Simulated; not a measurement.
# SbO4, PBE: a self-consistent calculation at fixed positions

Program: an electronic-structure code (development build), plane waves with its own PAW datasets. The system is an isolated atom, molecule or cluster in a periodic box.

## Input

Lengths are in Å, energies in eV and positions fractional. Keys for the starting density, mixing and convergence are left out.

```yaml
crystal:
  lattice:
    - [12.460144, 0.0, 0.0]
    - [0.0, 12.588928, 0.0]
    - [0.0, 0.0, 12.232977]
  atoms:
    - { symbol: Sb, position: [0.482106281, 0.506790042, 0.467142672] }
    - { symbol: O, position: [0.451482281, 0.392597608, 0.429495394] }
    - { symbol: O, position: [0.396655358, 0.607402392, 0.408316698] }
    - { symbol: O, position: [0.603344642, 0.524139104, 0.404021276] }
    - { symbol: O, position: [0.484589098, 0.528014969, 0.595978724] }
kpoints:
  mp_grid: { grid: [1, 1, 1], shift: [0.0, 0.0, 0.0] }
magnetization:
  spin_polarized: true
scf:
  occupations: { method: gaussian, width: 0.022 }
hamiltonian:
  pseudopotentials: { kind: paw }
  xc: pbe
basis:
  ecutwfc: 420
```

## Result

- Free energy: -8735.8200 eV per cell, -1747.1640 eV per atom (its zero depends on the PAW datasets)
- Energy extrapolated to zero smearing: -8735.8200 eV per cell
- Valence electrons: 39
- k-points at the start of the run: 1
- Spin: collinear
- Total spin moment of the cell: about 3.0 μB

Electrons near each atom are the smooth valence density's integral over a sphere (radii in Å: Sb 1.40, O 0.95). The spheres may overlap, only waves up to 11 Å⁻¹ are summed, and the values aren't ionic charges. The spin moments are the program's own, from other spheres that don't overlap.

| Atom | Electrons | Spin moment, μB |
|---|---|---|
| Sb 1 | 16.70 | 0.03 |
| O 2 | 5.89 | 0.42 |
| O 3 | 5.49 | 0.76 |
| O 4 | 5.61 | 0.66 |
| O 5 | 5.81 | 0.43 |

Long-wave Fourier components of the smooth valence density, as its integral over the cell times exp(-iG·r), in electrons:

| h k l | d, Å | Re | Im |
|---|---|---|---|
| 0 1 0 | 12.589 | -35.1 | 2.51 |
| 1 0 0 | 12.460 | -35.1 | -3.94 |
| 0 0 1 | 12.233 | -33.9 | -8.69 |
| 1 1 0 | 8.856 | 32.5 | 1.00 |
| 1 -1 0 | 8.856 | 31.0 | 4.34 |
| 0 1 1 | 8.773 | 31.1 | 5.35 |
| 0 1 -1 | 8.773 | 30.2 | -9.04 |
| 1 0 1 | 8.729 | 30.0 | 10.6 |
| 1 0 -1 | 8.729 | 31.3 | -3.40 |
| 1 1 1 | 7.173 | -28.3 | -7.46 |
| 1 1 -1 | 7.173 | -28.5 | 4.78 |
| 1 -1 1 | 7.173 | -27.2 | -9.06 |
| 1 -1 -1 | 7.173 | -27.3 | 1.67 |
| 0 2 0 | 6.295 | 25.7 | -4.65 |

This state isn't known to be the ground state.
